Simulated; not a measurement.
# Cu8Sb4, a composed functional: a self-consistent calculation at fixed positions

Program: an electronic-structure code (development build), plane waves with its own PAW datasets. The cell is a slab in vacuum. It was generated, and needn't be a real material.

## Input

Lengths are in Å, energies in eV and positions fractional. Keys for the starting density, mixing and convergence are left out.

```yaml
crystal:
  lattice:
    - [3.819164, 0.0, 0.0]
    - [-0.05415, 5.938375, 0.0]
    - [0.0, 0.0, 23.30216213]
  atoms:
    - { symbol: Cu, position: [0.035931, 0.981331, 0.36587403] }
    - { symbol: Cu, position: [0.991088, 0.944453, 0.53405064] }
    - { symbol: Cu, position: [0.479107, 0.021235, 0.4568725] }
    - { symbol: Cu, position: [0.395313, 0.901673, 0.62461146] }
    - { symbol: Sb, position: [0.968138, 0.679912, 0.44501224] }
    - { symbol: Sb, position: [0.005743, 0.605455, 0.62862902] }
    - { symbol: Sb, position: [0.471578, 0.302394, 0.36477302] }
    - { symbol: Sb, position: [0.410989, 0.262441, 0.53675121] }
    - { symbol: Cu, position: [0.964565, 0.224169, 0.45281758] }
    - { symbol: Cu, position: [0.940549, 0.216392, 0.63522698] }
    - { symbol: Cu, position: [0.499981, 0.689628, 0.37257187] }
    - { symbol: Cu, position: [0.487004, 0.697865, 0.54325742] }
kpoints:
  mp_grid: { grid: [5, 3, 1], shift: [0.5, 0.0, 0.0] }
magnetization:
  spin_polarized: false
scf:
  occupations: { method: cold, width: 0.0125 }
  lower_state_search: "off"
hamiltonian:
  pseudopotentials: { kind: paw }
  xc: { exchange: r2scan, correlation: pbe }
efield:
  axis: 3
  dipole_correction: true
basis:
  ecutwfc: 500
```

## Result

- Free energy: -79034.1592 eV per cell, -6586.1799 eV per atom (its zero depends on the PAW datasets)
- Energy extrapolated to zero smearing: -79034.1587 eV per cell
- Valence electrons: 212
- k-points at the start of the run: 8
- Spin: not polarised

Electrons near each atom are the smooth valence density's integral over a sphere (radii in Å: Cu 1.40, Sb 1.40). The spheres may overlap, only waves up to 11 Å⁻¹ are summed, and the values aren't ionic charges.

| Atom | Electrons |
|---|---|
| Cu 1 | 18.61 |
| Cu 2 | 18.88 |
| Cu 3 | 19.05 |
| Cu 4 | 18.71 |
| Sb 5 | 13.27 |
| Sb 6 | 13.23 |
| Sb 7 | 13.19 |
| Sb 8 | 13.26 |
| Cu 9 | 18.94 |
| Cu 10 | 18.44 |
| Cu 11 | 18.81 |
| Cu 12 | 18.75 |

Long-wave Fourier components of the smooth valence density, as its integral over the cell times exp(-iG·r), in electrons:

| h k l | d, Å | Re | Im |
|---|---|---|---|
| 0 0 1 | 23.302 | -173 | -3.68 |
| 0 0 2 | 11.651 | 80.6 | 5.32 |
| 0 0 3 | 7.767 | 9.28 | -4.49 |
| 0 1 0 | 5.938 | 39.4 | 8.95 |
| 0 0 4 | 5.825 | -49.5 | 2.48 |
| 0 1 1 | 5.755 | -34.4 | -9.13 |
| 0 1 -1 | 5.755 | -33.6 | -6.04 |
| 0 1 2 | 5.291 | 24.3 | 5.85 |
| 0 1 -2 | 5.291 | 17.4 | 1.13 |
| 0 1 3 | 4.718 | -17.5 | 0.02 |
| 0 1 -3 | 4.718 | 2.59 | 5.30 |
| 0 0 5 | 4.660 | 31.6 | -0.78 |
| 0 1 4 | 4.159 | 19.0 | -5.24 |
| 0 1 -4 | 4.159 | -17.9 | -12.1 |

This state isn't known to be the ground state.
